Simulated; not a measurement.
# CdNa4F2N, r2SCAN: a self-consistent calculation at fixed positions

Program: an electronic-structure code (development build), plane waves with its own PAW datasets. The cell is a crystal's, with a point defect. It was generated, and needn't be a real material.

## Input

Lengths are in Å, energies in eV and positions fractional. Keys for the starting density, mixing and convergence are left out.

```yaml
crystal:
  lattice:
    - [3.077172, 4.776416, -0.034912]
    - [-2.824383, 4.630468, -0.076673]
    - [-2.842528, 1.392836, 8.584623]
  atoms:
    - { symbol: Cd, position: [0.000282, 0.004644, 0.999808] }
    - { symbol: Na, position: [0.391866, 0.199876, 0.185636] }
    - { symbol: Na, position: [0.620898, 0.772638, 0.821169] }
    - { symbol: F, position: [0.096916, 0.819054, 0.25883] }
    - { symbol: F, position: [0.900001, 0.154067, 0.73677] }
    - { symbol: Na, position: [0.19238, 0.592203, 0.621056] }
    - { symbol: Na, position: [0.772557, 0.424885, 0.367867] }
    - { symbol: "N", position: [0.58086, 0.040831, 0.486939] }
kpoints:
  mp_grid: { grid: [4, 4, 2], shift: [0.5, 0.5, 0.5] }
magnetization:
  spin_polarized: false
scf:
  occupations: { method: fermi_dirac, width: 0.0914 }
  lower_state_search: "off"
hamiltonian:
  pseudopotentials: { kind: paw }
  xc: r2scan
basis:
  ecutwfc: 500
```

## Result

- Free energy: -16223.9892 eV per cell, -2027.9986 eV per atom (its zero depends on the PAW datasets)
- Energy extrapolated to zero smearing: -16223.8653 eV per cell
- Valence electrons: 75
- k-points at the start of the run: 16
- Spin: not polarised

Electrons near each atom are the smooth valence density's integral over a sphere (radii in Å: Cd 1.40, Na 1.40, F 0.96, N 1.02). The spheres may overlap, only waves up to 11 Å⁻¹ are summed, and the values aren't ionic charges.

| Atom | Electrons |
|---|---|
| Cd 1 | 18.59 |
| Na 2 | 8.15 |
| Na 3 | 8.12 |
| F 4 | 6.65 |
| F 5 | 6.64 |
| Na 6 | 8.05 |
| Na 7 | 8.08 |
| N 8 | 4.29 |

Long-wave Fourier components of the smooth valence density, as its integral over the cell times exp(-iG·r), in electrons:

| h k l | d, Å | Re | Im |
|---|---|---|---|
| 0 0 1 | 8.621 | 8.02 | -0.98 |
| 1 0 0 | 5.018 | 15.9 | 3.27 |
| 0 1 1 | 4.774 | 14.8 | 0.52 |
| 1 0 -1 | 4.755 | 18.7 | -3.76 |
| 1 1 0 | 4.642 | 16.9 | 3.39 |
| 0 1 0 | 4.606 | 17.8 | -0.15 |
| 1 1 1 | 4.382 | 14.2 | -3.99 |
| 0 0 2 | 4.311 | -2.20 | 0.83 |
| 1 0 1 | 4.012 | 5.69 | -0.02 |
| 0 1 2 | 3.849 | 6.68 | -2.10 |
| 1 1 -1 | 3.845 | 6.74 | -4.74 |
| 1 0 -2 | 3.636 | 28.8 | 3.16 |
| 0 1 -1 | 3.596 | 27.6 | 0.30 |
| 1 1 2 | 3.437 | 26.9 | 2.06 |

This state isn't known to be the ground state.
